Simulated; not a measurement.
# Pb4O4H4I4, r2SCAN: a self-consistent calculation at fixed positions

Program: an electronic-structure code (development build), plane waves with its own PAW datasets. The cell is strained, with displaced atoms. It was generated, and needn't be a real material. It carries a charge of -2 e.

## Input

Lengths are in Å, energies in eV and positions fractional. Keys for the starting density, mixing and convergence are left out.

```yaml
crystal:
  lattice:
    - [7.852026, -0.024041, 0.008366]
    - [-0.012938, 4.056947, 0.111824]
    - [0.011197, 0.278116, 10.344251]
  atoms:
    - { symbol: Pb, position: [0.822562, 0.249701, 0.580258] }
    - { symbol: Pb, position: [0.681127, 0.759394, 0.078825] }
    - { symbol: Pb, position: [0.318987, 0.24233, 0.916384] }
    - { symbol: Pb, position: [0.182393, 0.754799, 0.418577] }
    - { symbol: O, position: [0.882669, 0.753474, 0.475237] }
    - { symbol: O, position: [0.619295, 0.250068, 0.97548] }
    - { symbol: O, position: [0.380575, 0.751693, 0.025468] }
    - { symbol: O, position: [0.120395, 0.24058, 0.5271] }
    - { symbol: H, position: [0.763705, 0.752987, 0.410567] }
    - { symbol: H, position: [0.742734, 0.250599, 0.911209] }
    - { symbol: H, position: [0.256849, 0.75742, 0.091651] }
    - { symbol: H, position: [0.237406, 0.245024, 0.587118] }
    - { symbol: I, position: [0.548216, 0.25272, 0.320896] }
    - { symbol: I, position: [0.947949, 0.745622, 0.821035] }
    - { symbol: I, position: [0.045491, 0.247372, 0.180026] }
    - { symbol: I, position: [0.452446, 0.75086, 0.67855] }
kpoints:
  mp_grid: { grid: [3, 5, 2], shift: [0.0, 0.5, 0.0] }
magnetization:
  spin_polarized: false
scf:
  occupations: { method: gaussian, width: 0.0276 }
hamiltonian:
  pseudopotentials: { kind: paw }
  xc: r2scan
total_charge: -2
basis:
  ecutwfc: 500
```

## Result

- Free energy: -80117.4712 eV per cell, -5007.3419 eV per atom (its zero depends on the PAW datasets)
- Energy extrapolated to zero smearing: -80117.4705 eV per cell
- Valence electrons: 154
- k-points at the start of the run: 16
- Spin: not polarised

Electrons near each atom are the smooth valence density's integral over a sphere (radii in Å: Pb 1.40, O 0.95, H 0.66, I 1.40). The spheres may overlap, only waves up to 11 Å⁻¹ are summed, and the values aren't ionic charges.

| Atom | Electrons |
|---|---|
| Pb 1 | 11.98 |
| Pb 2 | 11.99 |
| Pb 3 | 11.97 |
| Pb 4 | 11.97 |
| O 5 | 5.73 |
| O 6 | 5.72 |
| O 7 | 5.70 |
| O 8 | 5.76 |
| H 9 | 0.71 |
| H 10 | 0.68 |
| H 11 | 0.66 |
| H 12 | 0.77 |
| I 13 | 15.18 |
| I 14 | 15.19 |
| I 15 | 15.18 |
| I 16 | 15.19 |

Long-wave Fourier components of the smooth valence density, as the integral over the cell of the density times exp(-iG·r), in electrons:

| h k l | d, Å | Re | Im |
|---|---|---|---|
| 0 0 1 | 10.333 | -0.14 | 0.20 |
| 1 0 0 | 7.852 | 0.18 | 0.43 |
| 1 0 1 | 6.259 | -9.47 | 0.47 |
| 1 0 -1 | 6.244 | -9.34 | 0.74 |
| 0 0 2 | 5.166 | 9.65 | 0.26 |
| 1 0 2 | 4.321 | 11.7 | -0.19 |
| 1 0 -2 | 4.311 | -11.7 | 0.48 |
| 0 1 0 | 4.052 | 1.55 | 0.01 |
| 2 0 0 | 3.926 | 15.2 | 1.11 |
| 0 1 1 | 3.844 | -21.0 | -0.21 |
| 0 1 -1 | 3.705 | 21.0 | 0.55 |
| 2 0 1 | 3.673 | -34.6 | -0.45 |
| 2 0 -1 | 3.667 | 33.8 | 0.38 |
| 1 -1 0 | 3.610 | 0.12 | -0.25 |

This state isn't known to be the ground state.
